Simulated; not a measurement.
# PO3Zr, BLYP: a self-consistent calculation at fixed positions

Program: an electronic-structure code (development build), plane waves with its own PAW datasets. The cell is a slab in vacuum. It was generated, and needn't be a real material.

## Input

Lengths are in Å, energies in eV and positions fractional. Keys for the starting density, mixing and convergence are left out.

```yaml
crystal:
  lattice:
    - [3.926187, 0.0, 0.0]
    - [-0.002078, -5.481246, 0.0]
    - [0.0, 0.0, 18.3398013]
  atoms:
    - { symbol: P, position: [0.001764, 0.632514, 0.5323807] }
    - { symbol: O, position: [0.49275, 0.900569, 0.46347285] }
    - { symbol: O, position: [0.9609, 0.144411, 0.53389873] }
    - { symbol: O, position: [0.477146, 0.394674, 0.46420179] }
    - { symbol: Zr, position: [0.471989, 0.151355, 0.53652715] }
kpoints:
  mp_grid: { grid: [5, 4, 1], shift: [0.5, 0.5, 0.0] }
magnetization:
  spin_polarized: false
scf:
  occupations: { method: fermi_dirac }
  lower_state_search: "off"
hamiltonian:
  pseudopotentials: { kind: paw }
  xc: blyp
efield:
  axis: 3
  dipole_correction: true
  amplitude: 0.001
basis:
  ecutwfc: 420
```

## Result

- Free energy: -6660.7283 eV per cell, -1332.1457 eV per atom (its zero depends on the PAW datasets)
- Energy extrapolated to zero smearing: -6660.6792 eV per cell
- Valence electrons: 35
- k-points at the start of the run: 10
- Spin: not polarised

Electrons near each atom are the smooth valence density's integral over a sphere (radii in Å: P 1.39, O 0.95, Zr 1.40). The spheres may overlap, only waves up to 11 Å⁻¹ are summed, and the values aren't ionic charges.

| Atom | Electrons |
|---|---|
| P 1 | 3.61 |
| O 2 | 5.46 |
| O 3 | 5.75 |
| O 4 | 5.49 |
| Zr 5 | 11.02 |

Long-wave Fourier components of the smooth valence density, as its integral over the cell times exp(-iG·r), in electrons:

| h k l | d, Å | Re | Im |
|---|---|---|---|
| 0 0 1 | 18.340 | -33.6 | 2.04 |
| 0 0 2 | 9.170 | 29.6 | -3.62 |
| 0 0 3 | 6.113 | -23.8 | 4.46 |
| 0 1 0 | 5.481 | 6.53 | -9.42 |
| 0 1 1 | 5.252 | -4.29 | 10.5 |
| 0 1 -1 | 5.252 | -8.35 | 7.74 |
| 0 1 2 | 4.705 | 1.85 | -10.8 |
| 0 1 -2 | 4.705 | 9.57 | -5.58 |
| 0 0 4 | 4.585 | 17.2 | -4.55 |
| 0 1 3 | 4.081 | 0.55 | 10.5 |
| 0 1 -3 | 4.081 | -10.0 | 3.19 |
| 1 0 0 | 3.926 | -9.87 | -1.05 |
| 1 0 1 | 3.839 | 9.35 | 3.26 |
| 1 0 -1 | 3.839 | 9.71 | -1.26 |

This state isn't known to be the ground state.
